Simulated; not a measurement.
# F6I2Sn4, PBE: a self-consistent calculation at fixed positions

Program: an electronic-structure code (development build), plane waves with its own PAW datasets. The cell is a slab in vacuum. It was generated, and needn't be a real material.

## Input

Lengths are in Å, energies in eV and positions fractional. Keys for the starting density, mixing and convergence are left out.

```yaml
crystal:
  lattice:
    - [4.411875, 0.0, 0.0]
    - [-2.042276, 6.935867, 0.0]
    - [0.0, 0.0, 20.84581]
  atoms:
    - { symbol: F, position: [0.222511, 0.397887, 0.363762] }
    - { symbol: F, position: [0.833907, 0.593263, 0.132696] }
    - { symbol: F, position: [0.217283, 0.398062, 0.175621] }
    - { symbol: F, position: [0.823276, 0.567567, 0.390689] }
    - { symbol: I, position: [0.026382, 0.036792, 0.033916] }
    - { symbol: I, position: [0.048284, 0.97902, 0.267736] }
    - { symbol: F, position: [0.279408, 0.562782, 0.03805] }
    - { symbol: F, position: [0.713644, 0.422472, 0.269505] }
    - { symbol: Sn, position: [0.374973, 0.702273, 0.403663] }
    - { symbol: Sn, position: [0.623, 0.264331, 0.177186] }
    - { symbol: Sn, position: [0.386599, 0.717877, 0.124311] }
    - { symbol: Sn, position: [0.649099, 0.242967, 0.346653] }
kpoints:
  mp_grid: { grid: [4, 3, 1], shift: [0.5, 0.5, 0.0] }
magnetization:
  spin_polarized: false
scf:
  occupations: { method: fermi_dirac }
  lower_state_search: "off"
hamiltonian:
  pseudopotentials: { kind: paw }
  xc: pbe
basis:
  ecutwfc: 420
```

## Result

- Free energy: -43974.7842 eV per cell, -3664.5653 eV per atom (its zero depends on the PAW datasets)
- Energy extrapolated to zero smearing: -43974.6686 eV per cell
- Valence electrons: 132
- k-points at the start of the run: 6
- Spin: not polarised

Electrons near each atom are the smooth valence density's integral over a sphere (radii in Å: F 0.96, I 1.40, Sn 1.40). The spheres may overlap, only waves up to 11 Å⁻¹ are summed, and the values aren't ionic charges.

| Atom | Electrons |
|---|---|
| F 1 | 6.67 |
| F 2 | 6.66 |
| F 3 | 6.67 |
| F 4 | 6.66 |
| I 5 | 14.95 |
| I 6 | 15.06 |
| F 7 | 6.62 |
| F 8 | 6.71 |
| Sn 9 | 11.89 |
| Sn 10 | 11.91 |
| Sn 11 | 11.96 |
| Sn 12 | 12.04 |

Long-wave Fourier components of the smooth valence density, as the integral over the cell of the density times exp(-iG·r), in electrons:

| h k l | d, Å | Re | Im |
|---|---|---|---|
| 0 0 1 | 20.846 | 15.3 | -91.0 |
| 0 0 2 | 10.423 | -13.8 | -2.34 |
| 0 0 3 | 6.949 | 16.0 | -26.5 |
| 0 1 0 | 6.936 | -11.5 | -4.28 |
| 0 1 1 | 6.581 | 0.63 | 11.5 |
| 0 1 -1 | 6.581 | 18.9 | -9.41 |
| 0 1 2 | 5.774 | 5.92 | 16.2 |
| 0 1 -2 | 5.774 | -3.24 | 20.7 |
| 0 0 4 | 5.212 | -20.0 | -6.21 |
| 0 1 3 | 4.909 | 33.9 | 11.1 |
| 0 1 -3 | 4.909 | -7.91 | -25.1 |
| 1 0 0 | 4.232 | 2.39 | -5.88 |
| 1 -1 0 | 4.175 | 2.44 | -1.28 |
| 0 0 5 | 4.169 | 17.3 | 6.75 |

This state isn't known to be the ground state.
